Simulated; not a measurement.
# S8CuFeCr4, r2SCAN: a self-consistent calculation at fixed positions

Program: an electronic-structure code (development build), plane waves with its own PAW datasets. The cell is strained, with displaced atoms. It was generated, and needn't be a real material.

## Input

Lengths are in Å, energies in eV and positions fractional. Keys for the starting density, mixing and convergence are left out.

```yaml
crystal:
  lattice:
    - [0.012053, 4.892964, 4.911507]
    - [5.243419, -0.02775, 4.95131]
    - [5.099171, 4.78852, 0.116497]
  atoms:
    - { symbol: S, position: [0.631928, 0.58784, 0.627597] }
    - { symbol: S, position: [0.14718, 0.638036, 0.608876] }
    - { symbol: S, position: [0.614636, 0.612894, 0.14805] }
    - { symbol: S, position: [0.618065, 0.149739, 0.624468] }
    - { symbol: S, position: [0.153657, 0.135859, 0.102806] }
    - { symbol: S, position: [0.592173, 0.11905, 0.157439] }
    - { symbol: S, position: [0.127585, 0.106342, 0.621311] }
    - { symbol: S, position: [0.113166, 0.601225, 0.149362] }
    - { symbol: Cu, position: [0.750044, 0.74163, 0.771331] }
    - { symbol: Fe, position: [0.043907, 0.004081, 0.993522] }
    - { symbol: Cr, position: [0.382077, 0.36784, 0.370293] }
    - { symbol: Cr, position: [0.910527, 0.35235, 0.361602] }
    - { symbol: Cr, position: [0.383325, 0.357094, 0.894494] }
    - { symbol: Cr, position: [0.394332, 0.873336, 0.345228] }
kpoints:
  mp_grid: { grid: [3, 3, 3], shift: [0.5, 0.5, 0.0] }
magnetization:
  spin_polarized: false
scf:
  occupations: { method: fermi_dirac }
  lower_state_search: "off"
hamiltonian:
  pseudopotentials: { kind: paw }
  xc: r2scan
basis:
  ecutwfc: 500
```

## Result

- Free energy: -31897.6014 eV per cell, -2278.4001 eV per atom (its zero depends on the PAW datasets)
- Energy extrapolated to zero smearing: -31897.2997 eV per cell
- Valence electrons: 139
- k-points at the start of the run: 14
- Spin: not polarised

Electrons near each atom are the smooth valence density's integral over a sphere (radii in Å: S 1.32, Cu 1.40, Fe 1.40, Cr 1.40). The spheres may overlap, only waves up to 11 Å⁻¹ are summed, and the values aren't ionic charges.

| Atom | Electrons |
|---|---|
| S 1 | 5.34 |
| S 2 | 5.37 |
| S 3 | 5.56 |
| S 4 | 5.40 |
| S 5 | 5.75 |
| S 6 | 5.51 |
| S 7 | 5.49 |
| S 8 | 5.46 |
| Cu 9 | 18.77 |
| Fe 10 | 15.97 |
| Cr 11 | 13.35 |
| Cr 12 | 13.47 |
| Cr 13 | 13.56 |
| Cr 14 | 13.54 |

Long-wave Fourier components of the smooth valence density, as the integral over the cell of the density times exp(-iG·r), in electrons:

| h k l | d, Å | Re | Im |
|---|---|---|---|
| 0 1 0 | 5.801 | -2.74 | -4.20 |
| 1 1 1 | 5.764 | -7.30 | -1.19 |
| 1 0 0 | 5.747 | -5.45 | -5.70 |
| 0 0 1 | 5.587 | 1.36 | -4.26 |
| 0 1 1 | 5.162 | -3.35 | 1.53 |
| 1 1 0 | 4.871 | -6.42 | -5.00 |
| 1 0 1 | 4.853 | -7.70 | -0.64 |
| 1 2 1 | 3.600 | 27.8 | -3.65 |
| 1 -1 0 | 3.584 | 28.1 | -4.02 |
| 1 1 2 | 3.489 | 26.9 | -3.00 |
| 1 0 -1 | 3.488 | 27.1 | -4.62 |
| 2 1 1 | 3.466 | 26.3 | -5.46 |
| 0 1 -1 | 3.410 | 27.5 | 1.04 |
| 0 2 1 | 3.124 | 27.2 | -23.6 |

This state isn't known to be the ground state. Spin polarisation was switched off, and a magnetic state may lie much lower.
